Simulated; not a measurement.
# Zr2Co6B4, r2SCAN: a self-consistent calculation at fixed positions

Program: an electronic-structure code (development build), plane waves with its own PAW datasets. The cell is disordered. It was generated, and needn't be a real material.

## Input

Lengths are in Å, energies in eV and positions fractional. Keys for the starting density, mixing and convergence are left out.

```yaml
crystal:
  lattice:
    - [6.254676, -0.650921, 0.59109]
    - [-0.095274, 4.910426, 0.9365]
    - [-0.01075, -0.347134, 4.104681]
  atoms:
    - { symbol: Zr, position: [0.216297, 0.490494, 0.374452] }
    - { symbol: Zr, position: [0.624189, 0.766805, 0.148494] }
    - { symbol: Co, position: [0.282152, 0.990133, 0.197052] }
    - { symbol: Co, position: [0.958904, 0.100141, 0.087269] }
    - { symbol: Co, position: [0.436329, 0.927918, 0.662088] }
    - { symbol: Co, position: [0.581351, 0.255554, 0.252216] }
    - { symbol: Co, position: [0.065257, 0.695783, 0.875297] }
    - { symbol: Co, position: [0.82151, 0.005817, 0.615433] }
    - { symbol: B, position: [0.237844, 0.306718, 0.892516] }
    - { symbol: B, position: [0.604814, 0.459248, 0.773537] }
    - { symbol: B, position: [0.148652, 0.062171, 0.634742] }
    - { symbol: B, position: [0.896995, 0.377675, 0.734649] }
kpoints:
  mp_grid: { grid: [3, 4, 5], shift: [0.0, 0.5, 0.5] }
magnetization:
  spin_polarized: false
scf:
  occupations: { method: gaussian, width: 0.016 }
  lower_state_search: "off"
hamiltonian:
  pseudopotentials: { kind: paw }
  xc: r2scan
basis:
  ecutwfc: 500
```

## Result

- Free energy: -39799.3454 eV per cell, -3316.6121 eV per atom (its zero depends on the PAW datasets)
- Energy extrapolated to zero smearing: -39799.3446 eV per cell
- Valence electrons: 138
- k-points at the start of the run: 30
- Spin: not polarised

Electrons near each atom are the smooth valence density's integral over a sphere (radii in Å: Zr 1.40, Co 1.39, B 1.15). The spheres may overlap, only waves up to 11 Å⁻¹ are summed, and the values aren't ionic charges.

| Atom | Electrons |
|---|---|
| Zr 1 | 10.63 |
| Zr 2 | 10.62 |
| Co 3 | 17.85 |
| Co 4 | 17.64 |
| Co 5 | 17.38 |
| Co 6 | 17.20 |
| Co 7 | 17.40 |
| Co 8 | 17.39 |
| B 9 | 3.21 |
| B 10 | 2.63 |
| B 11 | 3.39 |
| B 12 | 2.99 |

Long-wave Fourier components of the smooth valence density, as its integral over the cell times exp(-iG·r), in electrons:

| h k l | d, Å | Re | Im |
|---|---|---|---|
| 1 0 0 | 6.244 | 1.82 | -6.19 |
| 0 1 0 | 4.940 | 39.8 | 0.59 |
| 1 -1 0 | 4.109 | -13.1 | 0.64 |
| 0 0 1 | 4.072 | 8.05 | -8.97 |
| 1 1 0 | 3.676 | 8.83 | 7.45 |
| 1 0 1 | 3.599 | 11.8 | 9.58 |
| 0 1 1 | 3.337 | -24.5 | 3.89 |
| 1 0 -1 | 3.249 | 20.8 | -17.3 |
| 2 0 0 | 3.122 | 9.05 | -0.11 |
| 0 1 -1 | 2.978 | 19.2 | 2.81 |
| 1 1 1 | 2.960 | -0.62 | -15.8 |
| 1 -1 -1 | 2.926 | 16.2 | -1.66 |
| 1 -1 1 | 2.860 | -4.92 | -21.0 |
| 2 -1 0 | 2.787 | -3.99 | 31.3 |

This state isn't known to be the ground state.
